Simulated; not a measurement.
# Tl2Fe4O4, a composed functional: a self-consistent calculation at fixed positions

Program: an electronic-structure code (development build), plane waves with its own PAW datasets. The cell is a known structure type with other elements put in, at an estimated volume. It was generated, and needn't be a real material.

## Input

Lengths are in Å, energies in eV and positions fractional. Keys for the starting density, mixing and convergence are left out.

```yaml
crystal:
  lattice:
    - [0.0, 5.9995445, 0.0]
    - [5.47711161, 0.0, 0.0]
    - [2.7385558, 2.99977175, -4.44315243]
  atoms:
    - { symbol: Tl, position: [0.359, 0.109, 0.782] }
    - { symbol: Tl, position: [0.641, 0.891, 0.218] }
    - { symbol: Fe, position: [0.5, 0.5, 0.0] }
    - { symbol: Fe, position: [0.0, 0.5, 0.0] }
    - { symbol: O, position: [0.834, 0.298, 0.404] }
    - { symbol: O, position: [0.262, 0.298, 0.404] }
    - { symbol: O, position: [0.166, 0.702, 0.596] }
    - { symbol: O, position: [0.738, 0.702, 0.596] }
    - { symbol: Fe, position: [0.0, 0.0, 0.5] }
    - { symbol: Fe, position: [0.0, 0.5, 0.5] }
kpoints:
  mp_grid: { grid: [4, 4, 4], shift: [0.0, 0.0, 0.5] }
magnetization:
  spin_polarized: false
scf:
  occupations: { method: gaussian, width: 0.1928 }
  lower_state_search: "off"
hamiltonian:
  pseudopotentials: { kind: paw }
  xc:
    exchange: { pbe: { weight: 1.0, kappa: 0.738, mu: 0.2391 } }
    correlation: pbesol
basis:
  ecutwfc: 420
```

## Result

- Free energy: -43217.6410 eV per cell, -4321.7641 eV per atom (its zero depends on the PAW datasets)
- Energy extrapolated to zero smearing: -43217.4382 eV per cell
- Valence electrons: 114
- k-points at the start of the run: 17
- Spin: not polarised

Electrons near each atom are the smooth valence density's integral over a sphere (radii in Å: Tl 1.40, Fe 1.40, O 0.95). The spheres may overlap, only waves up to 11 Å⁻¹ are summed, and the values aren't ionic charges.

| Atom | Electrons |
|---|---|
| Tl 1 | 11.22 |
| Tl 2 | 11.22 |
| Fe 3 | 16.13 |
| Fe 4 | 16.13 |
| O 5 | 5.73 |
| O 6 | 5.73 |
| O 7 | 5.73 |
| O 8 | 5.73 |
| Fe 9 | 16.32 |
| Fe 10 | 16.32 |

Long-wave Fourier components of the smooth valence density, as its integral over the cell times exp(-iG·r), in electrons:

| h k l | d, Å | Re | Im |
|---|---|---|---|
| 1 0 1 | 4.972 | -19.7 | 0.00 |
| 1 0 0 | 4.972 | 19.7 | 0.00 |
| 0 1 0 | 4.663 | -18.6 | 0.00 |
| 0 1 1 | 4.663 | -18.6 | 0.00 |
| 0 0 1 | 4.443 | -13.2 | 0.00 |
| 2 0 1 | 3.000 | 2.01 | 0.00 |
| 1 1 2 | 2.991 | 15.6 | 0.00 |
| 1 1 0 | 2.991 | -15.6 | 0.00 |
| 1 -1 1 | 2.991 | 15.6 | 0.00 |
| 1 -1 -1 | 2.991 | -15.6 | 0.00 |
| 0 2 1 | 2.739 | 28.9 | 0.00 |
| 1 0 2 | 2.656 | 34.1 | 0.00 |
| 1 0 -1 | 2.656 | -34.1 | 0.00 |
| 0 1 2 | 2.606 | -13.9 | 0.00 |

This state isn't known to be the ground state.
